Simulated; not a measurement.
# Nd2PbDyO6, a composed functional +U: a self-consistent calculation at fixed positions

Program: an electronic-structure code (development build), plane waves with its own PAW datasets. The cell is a slab in vacuum. It was generated, and needn't be a real material.

## Input

Lengths are in Å, energies in eV and positions fractional. Keys for the starting density, mixing and convergence are left out.

```yaml
crystal:
  lattice:
    - [8.204221, 0.0, 0.0]
    - [-0.002936, -5.800595, 0.0]
    - [0.0, 0.0, 18.66774771]
  atoms:
    - { symbol: Nd, position: [0.642648, 0.884404, 0.53868839], spin: 3.0 }
    - { symbol: Nd, position: [0.117584, 0.864469, 0.5274615], spin: 3.0 }
    - { symbol: Pb, position: [0.386512, 0.396481, 0.53406032] }
    - { symbol: Dy, position: [0.872988, 0.386549, 0.54160727], spin: 5.0 }
    - { symbol: O, position: [0.378342, 0.616051, 0.47189936] }
    - { symbol: O, position: [0.615017, 0.356586, 0.54466923] }
    - { symbol: O, position: [0.879353, 0.647132, 0.46077999] }
    - { symbol: O, position: [0.155906, 0.38726, 0.53656102] }
    - { symbol: O, position: [0.868151, 0.107914, 0.45533077] }
    - { symbol: O, position: [0.382783, 0.133491, 0.46403241] }
kpoints:
  mp_grid: { grid: [3, 3, 1], shift: [0.5, 0.5, 0.0] }
magnetization:
  spin_polarized: true
scf:
  occupations: { method: fermi_dirac }
hamiltonian:
  pseudopotentials: { kind: paw }
  xc: { exchange: { rpbe: 0.47, b88: 0.53 }, correlation: pbe }
  hubbard:
    projectors: all-electron-ortho-atomic
    sites:
      - { species: Dy, l: f, u_eff: 5.3 }
      - { species: Nd, l: f, u_eff: 7.18 }
efield:
  axis: 3
  dipole_correction: true
basis:
  ecutwfc: 420
```

## Result

- Free energy: -40669.0441 eV per cell, -4066.9044 eV per atom (its zero depends on the PAW datasets)
- Energy extrapolated to zero smearing: -40668.9994 eV per cell
- Valence electrons: 98
- k-points at the start of the run: 5
- Spin: collinear
- Total spin moment of the cell: about 11.9 μB

Electrons near each atom are the smooth valence density's integral over a sphere (radii in Å: Nd 1.40, Pb 1.40, Dy 1.40, O 0.95). The spheres may overlap, only waves up to 11 Å⁻¹ are summed, and the values aren't ionic charges. The spin moments are the program's own, from other spheres that don't overlap.

| Atom | Electrons | Spin moment, μB |
|---|---|---|
| Nd 1 | 11.22 | 3.06 |
| Nd 2 | 11.21 | 3.02 |
| Pb 3 | 13.52 | 0.00 |
| Dy 4 | 18.01 | 4.89 |
| O 5 | 5.79 | -0.02 |
| O 6 | 5.75 | -0.01 |
| O 7 | 5.49 | -0.09 |
| O 8 | 5.70 | -0.01 |
| O 9 | 5.41 | -0.12 |
| O 10 | 5.52 | -0.04 |

Long-wave Fourier components of the smooth valence density, as its integral over the cell times exp(-iG·r), in electrons:

| h k l | d, Å | Re | Im |
|---|---|---|---|
| 0 0 1 | 18.668 | -93.8 | 10.8 |
| 0 0 2 | 9.334 | 82.1 | -19.6 |
| 1 0 0 | 8.204 | 3.35 | 5.72 |
| 1 0 1 | 7.511 | -5.03 | -4.84 |
| 1 0 -1 | 7.511 | -1.22 | -5.28 |
| 0 0 3 | 6.223 | -65.2 | 25.3 |
| 1 0 2 | 6.162 | 5.98 | 2.83 |
| 1 0 -2 | 6.162 | -0.90 | 3.71 |
| 0 1 0 | 5.801 | -14.1 | -10.5 |
| 0 1 1 | 5.539 | 16.7 | 5.39 |
| 0 1 -1 | 5.539 | 10.4 | 14.5 |
| 1 0 3 | 4.958 | -6.14 | -0.07 |
| 1 0 -3 | 4.958 | 2.66 | -1.54 |
| 0 1 2 | 4.927 | -18.0 | 0.23 |

This state isn't known to be the ground state. An open f shell has many self-consistent states, and a run often ends in a higher one.
